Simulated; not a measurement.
# Ba2Sn2Cu4Se8, LDA: a self-consistent calculation at fixed positions

Program: an electronic-structure code (development build), plane waves with its own PAW datasets. The cell is a slab in vacuum. It was generated, and needn't be a real material.

## Input

Lengths are in Å, energies in eV and positions fractional. Keys for the starting density, mixing and convergence are left out.

```yaml
crystal:
  lattice:
    - [12.85387, 0.0, 0.0]
    - [-4.839828, 10.083242, 0.0]
    - [0.0, 0.0, 19.84550337]
  atoms:
    - { symbol: Ba, position: [0.03826, 0.477018, 0.47686587] }
    - { symbol: Ba, position: [0.577227, 0.242462, 0.56205692] }
    - { symbol: Sn, position: [0.273494, 0.940901, 0.46453999] }
    - { symbol: Sn, position: [0.81347, 0.004164, 0.55108664] }
    - { symbol: Cu, position: [0.162628, 0.250622, 0.48222511], spin: 1.0 }
    - { symbol: Cu, position: [0.93344, 0.70716, 0.52814116], spin: 1.0 }
    - { symbol: Cu, position: [0.394491, 0.360168, 0.44409879], spin: 1.0 }
    - { symbol: Cu, position: [0.702242, 0.583758, 0.56910724], spin: 1.0 }
    - { symbol: Se, position: [0.140905, 0.765954, 0.5464128] }
    - { symbol: Se, position: [0.007452, 0.21265, 0.57169139] }
    - { symbol: Se, position: [0.459221, 0.929132, 0.4874771] }
    - { symbol: Se, position: [0.59341, 0.500042, 0.46345749] }
    - { symbol: Se, position: [0.299099, 0.156739, 0.51783575] }
    - { symbol: Se, position: [0.763611, 0.277205, 0.43669094] }
    - { symbol: Se, position: [0.298472, 0.483527, 0.51030466] }
    - { symbol: Se, position: [0.75606, 0.936647, 0.42830861] }
kpoints:
  mp_grid: { grid: [2, 2, 1], shift: [0.5, 0.0, 0.0] }
magnetization:
  spin_polarized: true
scf:
  occupations: { method: fermi_dirac, width: 0.0155 }
hamiltonian:
  pseudopotentials: { kind: paw }
  xc: lda
efield:
  axis: 3
  dipole_correction: true
basis:
  ecutwfc: 420
```

## Result

- Free energy: -92600.6450 eV per cell, -5787.5403 eV per atom (its zero depends on the PAW datasets)
- Energy extrapolated to zero smearing: -92600.6391 eV per cell
- Valence electrons: 252
- k-points at the start of the run: 2
- Spin: collinear

Electrons near each atom are the smooth valence density's integral over a sphere (radii in Å: Ba 1.40, Sn 1.40, Cu 1.40, Se 1.40). The spheres may overlap, only waves up to 11 Å⁻¹ are summed, and the values aren't ionic charges. The spin moments are the program's own, from other spheres that don't overlap.

| Atom | Electrons | Spin moment, μB |
|---|---|---|
| Ba 1 | 7.30 | 0.00 |
| Ba 2 | 7.28 | 0.00 |
| Sn 3 | 12.33 | -0.09 |
| Sn 4 | 12.14 | 0.01 |
| Cu 5 | 18.29 | 0.07 |
| Cu 6 | 18.08 | 0.00 |
| Cu 7 | 18.31 | 0.04 |
| Cu 8 | 18.10 | 0.02 |
| Se 9 | 14.95 | -0.06 |
| Se 10 | 14.91 | 0.02 |
| Se 11 | 14.85 | -0.05 |
| Se 12 | 14.82 | 0.04 |
| Se 13 | 15.03 | -0.04 |
| Se 14 | 14.69 | 0.01 |
| Se 15 | 14.80 | 0.10 |
| Se 16 | 14.73 | -0.02 |

Long-wave Fourier components of the smooth valence density, as its integral over the cell times exp(-iG·r), in electrons:

| h k l | d, Å | Re | Im |
|---|---|---|---|
| 0 0 1 | 19.846 | -238 | 2.48 |
| 1 0 0 | 11.588 | 0.46 | -7.47 |
| 0 1 0 | 10.083 | -7.09 | -27.7 |
| 1 -1 0 | 10.063 | 33.8 | -15.1 |
| 1 0 1 | 10.007 | -1.89 | 26.1 |
| 1 0 -1 | 10.007 | 1.85 | -3.60 |
| 0 0 2 | 9.923 | 200 | -3.91 |
| 0 1 1 | 8.989 | -1.90 | 23.9 |
| 0 1 -1 | 8.989 | 16.0 | 27.1 |
| 1 -1 1 | 8.975 | -26.0 | 17.7 |
| 1 -1 -1 | 8.975 | -37.8 | 12.9 |
| 1 0 2 | 7.537 | 2.74 | -48.7 |
| 1 0 -2 | 7.537 | -4.92 | 6.16 |
| 0 1 2 | 7.072 | 10.6 | -17.2 |

This state isn't known to be the ground state.
